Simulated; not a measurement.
# F6NiPt, PBE +U with spin-orbit coupling: a self-consistent calculation at fixed positions

Program: an electronic-structure code (development build), plane waves with its own PAW datasets. The cell is a known structure type with other elements put in, at an estimated volume. It was generated, and needn't be a real material.

## Input

Lengths are in Å, energies in eV and positions fractional. Keys for the starting density, mixing and convergence are left out.

```yaml
crystal:
  lattice:
    - [4.886824, 0.0, 0.0]
    - [-2.443412, 4.232115, 0.0]
    - [-2.443412, 1.410705, 4.65416]
  atoms:
    - { symbol: F, position: [0.248, 0.085, 0.787] }
    - { symbol: F, position: [0.915, 0.376, 0.787] }
    - { symbol: F, position: [0.624, 0.752, 0.787] }
    - { symbol: F, position: [0.752, 0.915, 0.213] }
    - { symbol: F, position: [0.085, 0.624, 0.213] }
    - { symbol: F, position: [0.376, 0.248, 0.213] }
    - { symbol: Ni, position: [0.5, 0.5, 0.5], spin: 2, spin_axis: [-0.44894, 0.2592, 0.85514] }
    - { symbol: Pt, position: [0.0, 0.0, 0.0] }
kpoints:
  mp_grid: { grid: [5, 5, 4], shift: [0.0, 0.0, 0.5] }
magnetization:
  noncollinear: true
  spin_orbit: true
scf:
  occupations: { method: gaussian, width: 0.1955 }
hamiltonian:
  pseudopotentials: { kind: paw_fr }
  xc: pbe
  hubbard:
    projectors: all-electron-ortho-atomic
    sites: [{ species: Ni, l: d, u_eff: 3.75 }]
basis:
  ecutwfc: 420
```

## Result

- Free energy: -23240.8306 eV per cell, -2905.1038 eV per atom (its zero depends on the PAW datasets)
- Energy extrapolated to zero smearing: -23240.8306 eV per cell
- Valence electrons: 78
- k-points at the start of the run: 50
- Spin: spinor wavefunctions
- Total spin moment of the cell: about (-0.9, 0.5, 1.7) μB

Electrons near each atom are the smooth valence density's integral over a sphere (radii in Å: F 0.96, Ni 1.38, Pt 1.40). The spheres may overlap, only waves up to 11 Å⁻¹ are summed, and the values aren't ionic charges. The spin moments are the program's own, under a smooth weight round each atom that overlaps its neighbours', so an atom can show some of a neighbour's spin and they needn't add up to the total.

| Atom | Electrons | Spin moment (x, y, z), μB |
|---|---|---|
| F 1 | 6.82 | -0.03, 0.02, 0.06 |
| F 2 | 6.82 | -0.03, 0.02, 0.06 |
| F 3 | 6.82 | -0.03, 0.02, 0.06 |
| F 4 | 6.82 | -0.03, 0.02, 0.06 |
| F 5 | 6.82 | -0.03, 0.02, 0.06 |
| F 6 | 6.82 | -0.03, 0.02, 0.06 |
| Ni 7 | 17.03 | -0.76, 0.44, 1.46 |
| Pt 8 | 18.95 | -0.02, 0.02, 0.04 |

Eigenvalues of the Hubbard occupation matrices (spin and orbital together):

- Ni 7 3d: 0.12 0.12 1.00 1.00 1.00 1.00 1.00 1.00 1.00 1.00

Long-wave Fourier components of the smooth valence density, as its integral over the cell times exp(-iG·r), in electrons:

| h k l | d, Å | Re | Im |
|---|---|---|---|
| 0 0 1 | 4.654 | 7.28 | 0.00 |
| 0 1 0 | 4.050 | 0.12 | 0.00 |
| 1 0 0 | 4.050 | 0.12 | 0.00 |
| 1 -1 -1 | 4.050 | 0.12 | 0.00 |
| 0 1 1 | 3.619 | 29.3 | 0.00 |
| 1 0 -1 | 3.619 | 29.3 | 0.00 |
| 1 -1 0 | 3.619 | 29.3 | 0.00 |
| 0 1 -1 | 2.693 | 20.5 | 0.00 |
| 1 -1 -2 | 2.693 | 20.5 | 0.00 |
| 1 0 1 | 2.693 | 20.5 | 0.00 |
| 1 1 0 | 2.443 | 6.68 | 0.00 |
| 1 -2 -1 | 2.443 | 6.68 | 0.00 |
| 2 -1 -1 | 2.443 | 6.68 | 0.00 |
| 0 1 2 | 2.331 | -4.13 | 0.00 |

This state isn't known to be the ground state.
